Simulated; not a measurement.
# NiSbDy, PBE0: a self-consistent calculation at fixed positions

Program: an electronic-structure code (development build), plane waves with its own PAW datasets. The cell matches entry 1524279 of the Crystallography Open Database, at 1.014 times its volume per atom.

## Input

Lengths are in Å, energies in eV and positions fractional. Keys for the starting density, mixing and convergence are left out.

```yaml
crystal:
  lattice:
    - [0.0, 3.16907, 3.16907]
    - [3.16907, 0.0, 3.16907]
    - [3.16907, 3.16907, 0.0]
  atoms:
    - { symbol: Ni, position: [0.25, 0.25, 0.25] }
    - { symbol: Sb, position: [0.0, 0.0, 0.0] }
    - { symbol: Dy, position: [0.5, 0.5, 0.5] }
kpoints:
  mp_grid: { grid: [3, 3, 3], shift: [0, 0, 0] }
magnetization:
  spin_polarized: false
scf:
  occupations: { method: fermi_dirac, width: 0.0118 }
hamiltonian:
  pseudopotentials: { kind: paw }
  xc: pbe0
basis:
  ecutwfc: 420
```

## Result

The hybrid ran on the mesh above. Its free energy and density were then corrected to a 5×5×5 mesh, by adding the change that a PBE run showed between the two meshes.

- Free energy: -22926.4561 eV per cell, -7642.1520 eV per atom (its zero depends on the PAW datasets)
- Valence electrons: 53
- Spin: not polarised

Electrons near each atom are the smooth valence density's integral over a sphere (radii in Å: Ni 1.38, Sb 1.40, Dy 1.40). The spheres may overlap, only waves up to 11 Å⁻¹ are summed, and the values aren't ionic charges.

| Atom | Electrons |
|---|---|
| Ni 1 | 17.83 |
| Sb 2 | 13.27 |
| Dy 3 | 17.96 |

Long-wave Fourier components of the smooth valence density, as its integral over the cell times exp(-iG·r), in electrons:

| h k l | d, Å | Re | Im |
|---|---|---|---|
| 1 1 1 | 3.659 | -3.99 | 14.9 |
| 0 0 1 | 3.659 | -3.99 | -14.9 |
| 0 1 0 | 3.659 | -4.00 | -14.9 |
| 1 0 0 | 3.659 | -4.00 | -14.9 |
| 0 1 1 | 3.169 | 8.35 | 0.00 |
| 1 0 1 | 3.169 | 8.36 | 0.01 |
| 1 1 0 | 3.169 | 8.34 | 0.01 |
| 0 1 -1 | 2.241 | 28.0 | 0.02 |
| 1 0 -1 | 2.241 | 28.0 | 0.01 |
| 1 1 2 | 2.241 | 28.0 | 0.00 |
| 1 2 1 | 2.241 | 28.0 | 0.02 |
| 1 -1 0 | 2.241 | 28.0 | 0.01 |
| 2 1 1 | 2.241 | 28.0 | 0.01 |
| 0 1 2 | 1.911 | -2.66 | 10.1 |

A later search on this cell and these settings reached a state 182 meV per atom lower, so the state above isn't the ground state.
